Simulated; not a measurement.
# Bi4La2Au2, r2SCAN: a self-consistent calculation at fixed positions

Program: an electronic-structure code (development build), plane waves with its own PAW datasets. The cell is strained, with displaced atoms. It was generated, and needn't be a real material.

## Input

Lengths are in Å, energies in eV and positions fractional. Keys for the starting density, mixing and convergence are left out.

```yaml
crystal:
  lattice:
    - [4.605019, 0.002127, -0.043693]
    - [0.002127, 4.476188, -0.006506]
    - [-0.093908, -0.013984, 9.708706]
  atoms:
    - { symbol: Bi, position: [0.272704, 0.161493, 0.781227] }
    - { symbol: Bi, position: [0.68239, 0.699183, 0.182926] }
    - { symbol: La, position: [0.694031, 0.757102, 0.756229] }
    - { symbol: La, position: [0.21274, 0.226888, 0.22465] }
    - { symbol: Bi, position: [0.776527, 0.253929, 0.52012] }
    - { symbol: Bi, position: [0.317235, 0.783559, 0.479279] }
    - { symbol: Au, position: [0.744597, 0.278717, 0.029334] }
    - { symbol: Au, position: [0.26019, 0.747922, 0.994445] }
kpoints:
  mp_grid: { grid: [4, 4, 2], shift: [0.0, 0.5, 0.0] }
magnetization:
  spin_polarized: false
scf:
  occupations: { method: fermi_dirac }
  lower_state_search: "off"
hamiltonian:
  pseudopotentials: { kind: paw }
  xc: r2scan
basis:
  ecutwfc: 500
```

## Result

- Free energy: -88502.2899 eV per cell, -11062.7862 eV per atom (its zero depends on the PAW datasets)
- Energy extrapolated to zero smearing: -88502.2413 eV per cell
- Valence electrons: 120
- k-points at the start of the run: 16
- Spin: not polarised

Electrons near each atom are the smooth valence density's integral over a sphere (radii in Å: Bi 1.40, La 1.40, Au 1.40). The spheres may overlap, only waves up to 11 Å⁻¹ are summed, and the values aren't ionic charges.

| Atom | Electrons |
|---|---|
| Bi 1 | 13.12 |
| Bi 2 | 13.23 |
| La 3 | 8.43 |
| La 4 | 8.34 |
| Bi 5 | 12.97 |
| Bi 6 | 12.98 |
| Au 7 | 18.11 |
| Au 8 | 18.01 |

Long-wave Fourier components of the smooth valence density, as its integral over the cell times exp(-iG·r), in electrons:

| h k l | d, Å | Re | Im |
|---|---|---|---|
| 0 0 1 | 9.707 | 18.5 | -1.63 |
| 0 0 2 | 4.854 | 20.2 | -10.3 |
| 1 0 0 | 4.604 | -11.2 | -0.28 |
| 0 1 0 | 4.476 | 2.76 | 1.18 |
| 1 0 -1 | 4.191 | -8.54 | 0.43 |
| 1 0 1 | 4.130 | 6.98 | -0.19 |
| 0 1 -1 | 4.069 | -9.83 | -5.62 |
| 0 1 1 | 4.060 | 0.34 | 10.1 |
| 1 0 -2 | 3.373 | -16.5 | 1.89 |
| 1 0 2 | 3.309 | 18.1 | 3.05 |
| 0 1 -2 | 3.295 | -1.50 | -3.06 |
| 0 1 2 | 3.286 | -6.58 | 6.81 |
| 0 0 3 | 3.236 | -8.29 | -10.5 |
| 1 1 0 | 3.211 | 17.6 | -21.3 |

This state isn't known to be the ground state.
